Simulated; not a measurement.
# Al4V8O16, r2SCAN: a self-consistent calculation at fixed positions

Program: an electronic-structure code (development build), plane waves with its own PAW datasets. The cell is a slab in vacuum. It was generated, and needn't be a real material.

## Input

Lengths are in Å, energies in eV and positions fractional. Keys for the starting density, mixing and convergence are left out.

```yaml
crystal:
  lattice:
    - [8.13286, 0.0, 0.0]
    - [0.174889, -5.555557, 0.0]
    - [0.0, 0.0, 13.811276]
  atoms:
    - { symbol: Al, position: [0.383258, 0.374118, 0.157832] }
    - { symbol: Al, position: [0.885285, 0.869081, 0.373616] }
    - { symbol: Al, position: [0.613478, 0.874655, 0.16526] }
    - { symbol: Al, position: [0.124089, 0.344745, 0.377377] }
    - { symbol: V, position: [0.003443, 0.600737, 0.165358] }
    - { symbol: V, position: [0.499762, 0.104603, 0.374923] }
    - { symbol: V, position: [0.761795, 0.378931, 0.059159] }
    - { symbol: V, position: [0.265614, 0.858112, 0.265516] }
    - { symbol: V, position: [0.269319, 0.876017, 0.059793] }
    - { symbol: V, position: [0.746088, 0.368457, 0.272538] }
    - { symbol: V, position: [0.016365, 0.124028, 0.164498] }
    - { symbol: V, position: [0.515817, 0.634784, 0.357052] }
    - { symbol: O, position: [0.770668, 0.144415, 0.149463] }
    - { symbol: O, position: [0.257632, 0.62252, 0.368231] }
    - { symbol: O, position: [0.977839, 0.856531, 0.06142] }
    - { symbol: O, position: [0.509231, 0.371741, 0.260609] }
    - { symbol: O, position: [0.991495, 0.383136, 0.063942] }
    - { symbol: O, position: [0.505016, 0.844888, 0.262108] }
    - { symbol: O, position: [0.239679, 0.604651, 0.154751] }
    - { symbol: O, position: [0.752038, 0.097066, 0.380371] }
    - { symbol: O, position: [0.502994, 0.876986, 0.053579] }
    - { symbol: O, position: [0.997351, 0.364168, 0.262864] }
    - { symbol: O, position: [0.244904, 0.129576, 0.158165] }
    - { symbol: O, position: [0.752222, 0.59979, 0.362863] }
    - { symbol: O, position: [0.751768, 0.607964, 0.161487] }
    - { symbol: O, position: [0.276208, 0.09494, 0.375259] }
    - { symbol: O, position: [0.491019, 0.358607, 0.052432] }
    - { symbol: O, position: [0.009849, 0.861979, 0.269671] }
kpoints:
  mp_grid: { grid: [3, 3, 1], shift: [0.0, 0.5, 0.0] }
magnetization:
  spin_polarized: false
scf:
  occupations: { method: fermi_dirac }
  lower_state_search: "off"
hamiltonian:
  pseudopotentials: { kind: paw }
  xc: r2scan
basis:
  ecutwfc: 500
```

## Result

- Free energy: -34607.8396 eV per cell, -1235.9943 eV per atom (its zero depends on the PAW datasets)
- Energy extrapolated to zero smearing: -34607.4698 eV per cell
- Valence electrons: 212
- k-points at the start of the run: 5
- Spin: not polarised

Electrons near each atom are the smooth valence density's integral over a sphere (radii in Å: Al 1.40, V 1.40, O 0.95). The spheres may overlap, only waves up to 11 Å⁻¹ are summed, and the values aren't ionic charges.

| Atom | Electrons |
|---|---|
| Al 1 | 4.78 |
| Al 2 | 3.78 |
| Al 3 | 4.16 |
| Al 4 | 2.77 |
| V 5 | 13.42 |
| V 6 | 12.60 |
| V 7 | 12.91 |
| V 8 | 12.96 |
| V 9 | 12.37 |
| V 10 | 13.23 |
| V 11 | 13.27 |
| V 12 | 13.17 |
| O 13 | 5.85 |
| O 14 | 5.72 |
| O 15 | 5.60 |
| O 16 | 5.89 |
| O 17 | 5.79 |
| O 18 | 6.05 |
| O 19 | 5.91 |
| O 20 | 5.82 |
| O 21 | 5.71 |
| O 22 | 5.90 |
| O 23 | 5.91 |
| O 24 | 5.84 |
| O 25 | 5.88 |
| O 26 | 5.82 |
| O 27 | 5.70 |
| O 28 | 5.86 |

Long-wave Fourier components of the smooth valence density, as the integral over the cell of the density times exp(-iG·r), in electrons:

| h k l | d, Å | Re | Im |
|---|---|---|---|
| 0 0 1 | 13.811 | 32.5 | -152 |
| 1 0 0 | 8.129 | -1.90 | 0.79 |
| 1 0 1 | 7.005 | 23.9 | -2.57 |
| 1 0 -1 | 7.005 | 23.7 | 0.38 |
| 0 0 2 | 6.906 | -36.0 | -16.9 |
| 0 1 0 | 5.556 | -1.93 | 0.92 |
| 1 0 2 | 5.263 | -9.83 | -37.4 |
| 1 0 -2 | 5.263 | -4.54 | 39.4 |
| 0 1 1 | 5.154 | -2.26 | 1.21 |
| 0 1 -1 | 5.154 | -5.57 | -4.93 |
| 1 1 0 | 4.655 | 21.7 | -32.1 |
| 0 0 3 | 4.604 | 22.1 | -31.1 |
| 1 -1 0 | 4.521 | -31.2 | -23.4 |
| 1 1 1 | 4.412 | -13.4 | -27.5 |

This state isn't known to be the ground state.
